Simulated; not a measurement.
# GdSe, a composed functional: a self-consistent calculation at fixed positions

Program: an electronic-structure code (development build), plane waves with its own PAW datasets. The cell is a known structure type with other elements put in, then strained and with its atoms displaced. It was generated, and needn't be a real material.

## Input

Lengths are in Å, energies in eV and positions fractional. Keys for the starting density, mixing and convergence are left out.

```yaml
crystal:
  lattice:
    - [-0.029287, 3.016258, 2.802246]
    - [2.923457, 0.007337, 2.765622]
    - [2.946705, 3.002881, -0.015911]
  atoms:
    - { symbol: Gd, position: [0.999477, 0.947384, 0.007279], spin: 7.0 }
    - { symbol: Se, position: [0.464856, 0.512174, 0.510154] }
kpoints:
  mp_grid: { grid: [5, 5, 5], shift: [0, 0, 0] }
magnetization:
  spin_polarized: true
scf:
  occupations: { method: cold, width: 0.0828 }
hamiltonian:
  pseudopotentials: { kind: paw }
  xc:
    exchange: hjs_pbesol
    correlation: pbesol
    exx: { coeff: 0.341, omega: 0.29 }
basis:
  ecutwfc: 420
```

## Result

- Free energy: -14716.1802 eV per cell, -7358.0901 eV per atom (its zero depends on the PAW datasets)
- Energy extrapolated to zero smearing: -14716.1803 eV per cell
- Valence electrons: 34
- k-points at the start of the run: 63
- Spin: collinear
- Total spin moment of the cell: about 7.2 μB

Electrons near each atom are the smooth valence density's integral over a sphere (radii in Å: Gd 1.40, Se 1.40). The spheres may overlap, only waves up to 11 Å⁻¹ are summed, and the values aren't ionic charges. The spin moments are the program's own, from other spheres that don't overlap.

| Atom | Electrons | Spin moment, μB |
|---|---|---|
| Gd 1 | 15.71 | 7.06 |
| Se 2 | 15.28 | -0.03 |

Long-wave Fourier components of the smooth valence density, as its integral over the cell times exp(-iG·r), in electrons:

| h k l | d, Å | Re | Im |
|---|---|---|---|
| 1 0 0 | 3.393 | -0.06 | -2.56 |
| 0 0 1 | 3.373 | -0.35 | 0.23 |
| 1 1 1 | 3.347 | -0.81 | 2.29 |
| 0 1 0 | 3.335 | -0.96 | 4.58 |
| 1 0 1 | 3.006 | 21.2 | 1.26 |
| 0 1 1 | 2.949 | 20.5 | 1.37 |
| 1 1 0 | 2.792 | 19.4 | 4.65 |
| 1 -1 0 | 2.107 | 14.5 | 0.16 |
| 1 1 2 | 2.103 | 15.0 | 1.81 |
| 2 1 1 | 2.053 | 14.1 | 4.30 |
| 1 0 -1 | 2.046 | 14.3 | 2.56 |
| 0 1 -1 | 2.038 | 14.1 | 2.34 |
| 1 2 1 | 2.009 | 13.1 | 3.80 |
| 2 0 1 | 1.804 | -0.98 | -2.77 |

This state isn't known to be the ground state.
